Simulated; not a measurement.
# S2Au3I, HSE06: a self-consistent calculation at fixed positions

Program: an electronic-structure code (development build), plane waves with its own PAW datasets. The cell is a known structure type with other elements put in, at an estimated volume. It was generated, and needn't be a real material.

## Input

Lengths are in Å, energies in eV and positions fractional. Keys for the starting density, mixing and convergence are left out.

```yaml
crystal:
  lattice:
    - [6.180666, 0.0, 0.0]
    - [-3.090333, 5.352615, 0.0]
    - [0.0, 0.0, 5.070702]
  atoms:
    - { symbol: S, position: [0.6667, 0.3333, 0.293] }
    - { symbol: S, position: [0.3333, 0.6667, 0.707] }
    - { symbol: Au, position: [0.5, 0.0, 0.0] }
    - { symbol: Au, position: [0.0, 0.5, 0.0] }
    - { symbol: Au, position: [0.5, 0.5, 0.0] }
    - { symbol: I, position: [0.0, 0.0, 0.5] }
kpoints:
  mp_grid: { grid: [2, 2, 3], shift: [0, 0, 0] }
magnetization:
  spin_polarized: false
scf:
  occupations: { method: fermi_dirac }
hamiltonian:
  pseudopotentials: { kind: paw }
  xc: hse06
basis:
  ecutwfc: 420
```

## Result

The hybrid ran on the mesh above. Its free energy and density were then corrected to a 4×4×4 mesh, by adding the change that a PBE run showed between the two meshes.

- Free energy: -48777.8337 eV per cell, -8129.6390 eV per atom (its zero depends on the PAW datasets)
- Valence electrons: 86
- k-points at the start of the run: 6
- Spin: not polarised

Electrons near each atom are the smooth valence density's integral over a sphere (radii in Å: S 1.32, Au 1.40, I 1.40). The spheres may overlap, only waves up to 11 Å⁻¹ are summed, and the values aren't ionic charges.

| Atom | Electrons |
|---|---|
| S 1 | 5.49 |
| S 2 | 5.49 |
| Au 3 | 17.88 |
| Au 4 | 17.88 |
| Au 5 | 17.87 |
| I 6 | 14.95 |

Long-wave Fourier components of the smooth valence density, as its integral over the cell times exp(-iG·r), in electrons:

| h k l | d, Å | Re | Im |
|---|---|---|---|
| 1 0 0 | 5.353 | -6.49 | 0.00 |
| 0 1 0 | 5.353 | -6.49 | 0.00 |
| 1 -1 0 | 5.353 | -6.49 | 0.00 |
| 0 0 1 | 5.071 | 31.1 | 0.00 |
| 1 0 1 | 3.681 | -18.7 | 0.00 |
| 1 0 -1 | 3.681 | -30.1 | 0.00 |
| 0 1 1 | 3.681 | -30.1 | 0.00 |
| 0 1 -1 | 3.681 | -18.7 | 0.00 |
| 1 -1 1 | 3.681 | -30.1 | 0.00 |
| 1 -1 -1 | 3.681 | -18.7 | 0.00 |
| 1 1 0 | 3.090 | 3.74 | 0.00 |
| 2 -1 0 | 3.090 | 3.73 | 0.00 |
| 1 -2 0 | 3.090 | 3.73 | 0.00 |
| 2 0 0 | 2.676 | 38.5 | 0.00 |

This state isn't known to be the ground state.
